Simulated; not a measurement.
# NiV2Se4, a composed functional: a self-consistent calculation at fixed positions

Program: an electronic-structure code (development build), plane waves with its own PAW datasets. The cell is strained, with displaced atoms. It was generated, and needn't be a real material.

## Input

Lengths are in Å, energies in eV and positions fractional. Keys for the starting density, mixing and convergence are left out.

```yaml
crystal:
  lattice:
    - [-0.00792, 3.481062, 0.003433]
    - [3.093118, -1.747607, -0.061197]
    - [0.527756, -0.012228, -11.566816]
  atoms:
    - { symbol: Ni, position: [0.964219, 0.996883, 0.997942] }
    - { symbol: V, position: [0.925907, 0.887937, 0.721255] }
    - { symbol: V, position: [0.018357, 0.099926, 0.26349] }
    - { symbol: Se, position: [0.322921, 0.66071, 0.621261] }
    - { symbol: Se, position: [0.679149, 0.388402, 0.362732] }
    - { symbol: Se, position: [0.317332, 0.661346, 0.109575] }
    - { symbol: Se, position: [0.667585, 0.338315, 0.879531] }
kpoints:
  mp_grid: { grid: [4, 4, 1], shift: [0, 0, 0] }
magnetization:
  spin_polarized: false
scf:
  occupations: { method: fermi_dirac }
hamiltonian:
  pseudopotentials: { kind: paw }
  xc: { preset: r2scan0, exx: 0.082 }
basis:
  ecutwfc: 500
```

## Result

The hybrid ran on the mesh above. Its free energy and density were then corrected to a 6×6×2 mesh, by adding the change that an r2SCAN run showed between the two meshes.

- Free energy: -33590.9064 eV per cell, -4798.7009 eV per atom (its zero depends on the PAW datasets)
- Valence electrons: 108
- k-points at the start of the run: 10
- Spin: not polarised

Electrons near each atom are the smooth valence density's integral over a sphere (radii in Å: Ni 1.38, V 1.40, Se 1.40). The spheres may overlap, only waves up to 11 Å⁻¹ are summed, and the values aren't ionic charges.

| Atom | Electrons |
|---|---|
| Ni 1 | 17.92 |
| V 2 | 12.48 |
| V 3 | 12.43 |
| Se 4 | 15.40 |
| Se 5 | 15.36 |
| Se 6 | 15.30 |
| Se 7 | 15.24 |

Long-wave Fourier components of the smooth valence density, as its integral over the cell times exp(-iG·r), in electrons:

| h k l | d, Å | Re | Im |
|---|---|---|---|
| 0 0 1 | 11.555 | 16.2 | -0.21 |
| 0 0 2 | 5.777 | -3.05 | -1.54 |
| 0 0 3 | 3.852 | 27.3 | 3.07 |
| 0 1 0 | 3.083 | 0.95 | 3.01 |
| 1 -1 0 | 3.037 | 8.94 | 3.13 |
| 0 1 1 | 3.028 | 3.11 | -0.24 |
| 1 0 0 | 3.026 | 9.60 | 5.47 |
| 1 -1 -1 | 2.962 | 4.88 | 3.63 |
| 1 0 1 | 2.949 | 7.14 | 0.94 |
| 0 1 -1 | 2.932 | 22.4 | -3.67 |
| 1 -1 1 | 2.913 | 12.4 | 2.28 |
| 1 0 -1 | 2.905 | 13.5 | 3.68 |
| 0 0 4 | 2.889 | -14.0 | -3.67 |
| 0 1 2 | 2.796 | 36.5 | -0.44 |

This state isn't known to be the ground state.
